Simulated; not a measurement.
# Rb2MoNaF6, B3LYP: a self-consistent calculation at fixed positions

Program: an electronic-structure code (development build), plane waves with its own PAW datasets. The cell is strained, with displaced atoms. It was generated, and needn't be a real material.

## Input

Lengths are in Å, energies in eV and positions fractional. Keys for the starting density, mixing and convergence are left out.

```yaml
crystal:
  lattice:
    - [-0.016196, 4.316386, 4.310484]
    - [4.332573, -0.036314, 4.330602]
    - [4.308071, 4.312003, -0.011813]
  atoms:
    - { symbol: Rb, position: [0.256342, 0.258635, 0.248267] }
    - { symbol: Rb, position: [0.761382, 0.768057, 0.723034] }
    - { symbol: Mo, position: [0.010541, 0.978917, 0.032686] }
    - { symbol: Na, position: [0.488572, 0.498273, 0.500788] }
    - { symbol: F, position: [0.739127, 0.213732, 0.269222] }
    - { symbol: F, position: [0.204803, 0.767849, 0.259105] }
    - { symbol: F, position: [0.226053, 0.782023, 0.753623] }
    - { symbol: F, position: [0.737051, 0.254922, 0.783544] }
    - { symbol: F, position: [0.197205, 0.235812, 0.758562] }
    - { symbol: F, position: [0.717756, 0.758415, 0.304916] }
kpoints:
  mp_grid: { grid: [2, 2, 2], shift: [0, 0, 0] }
magnetization:
  spin_polarized: false
scf:
  occupations: { method: fermi_dirac }
hamiltonian:
  pseudopotentials: { kind: paw }
  xc: b3lyp
basis:
  ecutwfc: 420
```

## Result

The hybrid ran on the mesh above. Its free energy and density were then corrected to a 4×4×4 mesh, by adding the change that a BLYP run showed between the two meshes.

- Free energy: -17888.7504 eV per cell, -1788.8750 eV per atom (its zero depends on the PAW datasets)
- Valence electrons: 83
- k-points at the start of the run: 8
- Spin: not polarised

Electrons near each atom are the smooth valence density's integral over a sphere (radii in Å: Rb 1.40, Mo 1.40, Na 1.40, F 0.96). The spheres may overlap, only waves up to 11 Å⁻¹ are summed, and the values aren't ionic charges.

| Atom | Electrons |
|---|---|
| Rb 1 | 7.46 |
| Rb 2 | 7.47 |
| Mo 3 | 12.97 |
| Na 4 | 8.46 |
| F 5 | 6.76 |
| F 6 | 6.83 |
| F 7 | 6.74 |
| F 8 | 6.72 |
| F 9 | 6.78 |
| F 10 | 6.73 |

Long-wave Fourier components of the smooth valence density, as its integral over the cell times exp(-iG·r), in electrons:

| h k l | d, Å | Re | Im |
|---|---|---|---|
| 0 1 0 | 5.030 | 7.52 | 1.26 |
| 1 0 0 | 4.999 | 5.81 | -0.58 |
| 0 0 1 | 4.992 | 0.22 | -1.87 |
| 1 1 1 | 4.974 | 10.3 | -1.54 |
| 1 0 1 | 4.332 | 18.1 | -1.92 |
| 0 1 1 | 4.328 | 17.7 | -4.87 |
| 1 1 0 | 4.326 | 18.5 | 2.30 |
| 1 -1 0 | 3.076 | 12.4 | -2.00 |
| 0 1 -1 | 3.073 | 11.4 | -0.93 |
| 1 2 1 | 3.063 | 12.8 | -3.44 |
| 1 0 -1 | 3.057 | 12.5 | -3.21 |
| 2 1 1 | 3.050 | 13.0 | -5.10 |
| 1 1 2 | 3.048 | 10.7 | -1.04 |
| 1 -1 1 | 2.624 | -1.17 | -3.46 |

This state isn't known to be the ground state.
